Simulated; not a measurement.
# MnSePb2F4, r2SCAN +U: a self-consistent calculation at fixed positions

Program: an electronic-structure code (development build), plane waves with its own PAW datasets. The cell is a stack of two films. It was generated, and needn't be a real material.

## Input

Lengths are in Å, energies in eV and positions fractional. Keys for the starting density, mixing and convergence are left out.

```yaml
crystal:
  lattice:
    - [4.11847, -0.081532, -0.053126]
    - [1.988626, 3.446105, 0.037826]
    - [-0.144669, 0.202465, 11.156723]
  atoms:
    - { symbol: Mn, position: [0.437539, 0.073412, 0.196315] }
    - { symbol: Se, position: [0.786425, 0.399936, 0.066735] }
    - { symbol: Pb, position: [0.482069, 0.381885, 0.469075] }
    - { symbol: Pb, position: [0.819915, 0.72001, 0.807581] }
    - { symbol: F, position: [0.791763, 0.704895, 0.552362] }
    - { symbol: F, position: [0.130676, 0.055303, 0.890345] }
    - { symbol: F, position: [0.125702, 0.056708, 0.383147] }
    - { symbol: F, position: [0.474125, 0.37173, 0.72052] }
kpoints:
  mp_grid: { grid: [5, 5, 2], shift: [0.0, 0.5, 0.0] }
magnetization:
  spin_polarized: true
scf:
  occupations: { method: fermi_dirac, width: 0.0125 }
hamiltonian:
  pseudopotentials: { kind: paw }
  xc: r2scan
  hubbard:
    projectors: all-electron-ortho-atomic
    sites: [{ species: Mn, l: d, u_eff: 4.57 }]
basis:
  ecutwfc: 500
```

## Result

- Free energy: -36465.2673 eV per cell, -4558.1584 eV per atom (its zero depends on the PAW datasets)
- Energy extrapolated to zero smearing: -36465.2673 eV per cell
- Valence electrons: 87
- k-points at the start of the run: 26
- Spin: collinear
- Total spin moment of the cell: about 5.0 μB

Electrons near each atom are the smooth valence density's integral over a sphere (radii in Å: Mn 1.40, Se 1.40, Pb 1.40, F 0.96). The spheres may overlap, only waves up to 11 Å⁻¹ are summed, and the values aren't ionic charges. The spin moments are the program's own, from other spheres that don't overlap.

| Atom | Electrons | Spin moment, μB |
|---|---|---|
| Mn 1 | 13.59 | 4.54 |
| Se 2 | 14.95 | -0.09 |
| Pb 3 | 11.73 | 0.01 |
| Pb 4 | 11.74 | 0.00 |
| F 5 | 6.70 | 0.00 |
| F 6 | 6.70 | -0.02 |
| F 7 | 6.70 | 0.02 |
| F 8 | 6.70 | 0.00 |

Eigenvalues of the Hubbard occupation matrices (spin up; spin down):

- Mn 1 3d: 0.99 0.99 1.00 1.00 1.00; 0.01 0.01 0.02 0.05 0.06

Long-wave Fourier components of the smooth valence density, as its integral over the cell times exp(-iG·r), in electrons:

| h k l | d, Å | Re | Im |
|---|---|---|---|
| 0 0 1 | 11.149 | 3.22 | -1.36 |
| 0 0 2 | 5.574 | 2.23 | -0.62 |
| 0 0 3 | 3.716 | -20.8 | -14.6 |
| 1 0 0 | 3.606 | -8.68 | 10.6 |
| 1 1 0 | 3.483 | -6.87 | -7.78 |
| 0 1 0 | 3.483 | -2.30 | -12.0 |
| 1 0 -1 | 3.472 | 15.8 | -0.65 |
| 1 0 1 | 3.391 | 0.65 | 15.1 |
| 0 1 1 | 3.359 | -11.3 | -14.3 |
| 1 1 -1 | 3.328 | 6.57 | -16.9 |
| 1 1 1 | 3.322 | -11.8 | -14.8 |
| 0 1 -1 | 3.291 | 16.1 | 6.10 |
| 1 0 -2 | 3.085 | -5.23 | -4.00 |
| 0 1 2 | 3.003 | -18.1 | 6.99 |

This state isn't known to be the ground state.
